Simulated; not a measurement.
# Sm4O4Cl4, PBE: a self-consistent calculation at fixed positions

Program: an electronic-structure code (development build), plane waves with its own PAW datasets. The cell is strained, with displaced atoms. It was generated, and needn't be a real material.

## Input

Lengths are in Å, energies in eV and positions fractional. Keys for the starting density, mixing and convergence are left out.

```yaml
crystal:
  lattice:
    - [3.98747, 0.0059, -6.758059]
    - [0.021453, 4.000146, 0.009215]
    - [3.982033, 0.037007, 6.754837]
  atoms:
    - { symbol: Sm, position: [0.419519, 0.463166, 0.591504] }
    - { symbol: Sm, position: [0.909201, 0.541087, 0.093242] }
    - { symbol: Sm, position: [0.346284, 0.013739, 0.170471] }
    - { symbol: Sm, position: [0.852356, 0.000995, 0.679514] }
    - { symbol: O, position: [0.985229, 0.00516, 0.998361] }
    - { symbol: O, position: [0.504485, 0.005781, 0.479882] }
    - { symbol: O, position: [0.245077, 0.522783, 0.243737] }
    - { symbol: O, position: [0.751929, 0.487396, 0.7494] }
    - { symbol: Cl, position: [0.176233, 0.511315, 0.818207] }
    - { symbol: Cl, position: [0.677256, 0.486953, 0.305292] }
    - { symbol: Cl, position: [0.09238, 0.031313, 0.454827] }
    - { symbol: Cl, position: [0.567819, 0.016214, 0.945162] }
kpoints:
  mp_grid: { grid: [3, 5, 3], shift: [0.5, 0.0, 0.5] }
magnetization:
  spin_polarized: false
scf:
  occupations: { method: fermi_dirac }
  lower_state_search: "off"
hamiltonian:
  pseudopotentials: { kind: paw }
  xc: pbe
basis:
  ecutwfc: 420
```

## Result

- Free energy: -39572.3644 eV per cell, -3297.6970 eV per atom (its zero depends on the PAW datasets)
- Energy extrapolated to zero smearing: -39570.9180 eV per cell
- Valence electrons: 116
- k-points at the start of the run: 23
- Spin: not polarised

Electrons near each atom are the smooth valence density's integral over a sphere (radii in Å: Sm 1.40, O 0.95, Cl 1.28). The spheres may overlap, only waves up to 11 Å⁻¹ are summed, and the values aren't ionic charges.

| Atom | Electrons |
|---|---|
| Sm 1 | 13.69 |
| Sm 2 | 13.72 |
| Sm 3 | 13.76 |
| Sm 4 | 13.74 |
| O 5 | 5.70 |
| O 6 | 5.70 |
| O 7 | 5.67 |
| O 8 | 5.69 |
| Cl 9 | 6.25 |
| Cl 10 | 6.25 |
| Cl 11 | 6.25 |
| Cl 12 | 6.25 |

Long-wave Fourier components of the smooth valence density, as its integral over the cell times exp(-iG·r), in electrons:

| h k l | d, Å | Re | Im |
|---|---|---|---|
| 1 0 0 | 6.867 | -0.23 | 0.34 |
| 0 0 1 | 6.862 | 1.22 | -0.29 |
| 1 0 -1 | 6.756 | 31.0 | -0.57 |
| 0 1 0 | 4.000 | 0.55 | -2.25 |
| 1 0 1 | 3.985 | 0.40 | 5.62 |
| 2 0 -1 | 3.923 | -0.23 | 1.37 |
| 1 0 -2 | 3.920 | -0.98 | 0.06 |
| 0 1 1 | 3.473 | 2.42 | 4.43 |
| 1 1 0 | 3.467 | -1.60 | 3.87 |
| 1 -1 -1 | 3.449 | 0.69 | -22.6 |
| 1 -1 0 | 3.446 | 1.74 | -5.22 |
| 0 1 -1 | 3.438 | -2.17 | 4.14 |
| 1 1 -1 | 3.435 | 0.29 | -21.8 |
| 2 0 0 | 3.433 | 2.28 | 22.3 |

This state isn't known to be the ground state.
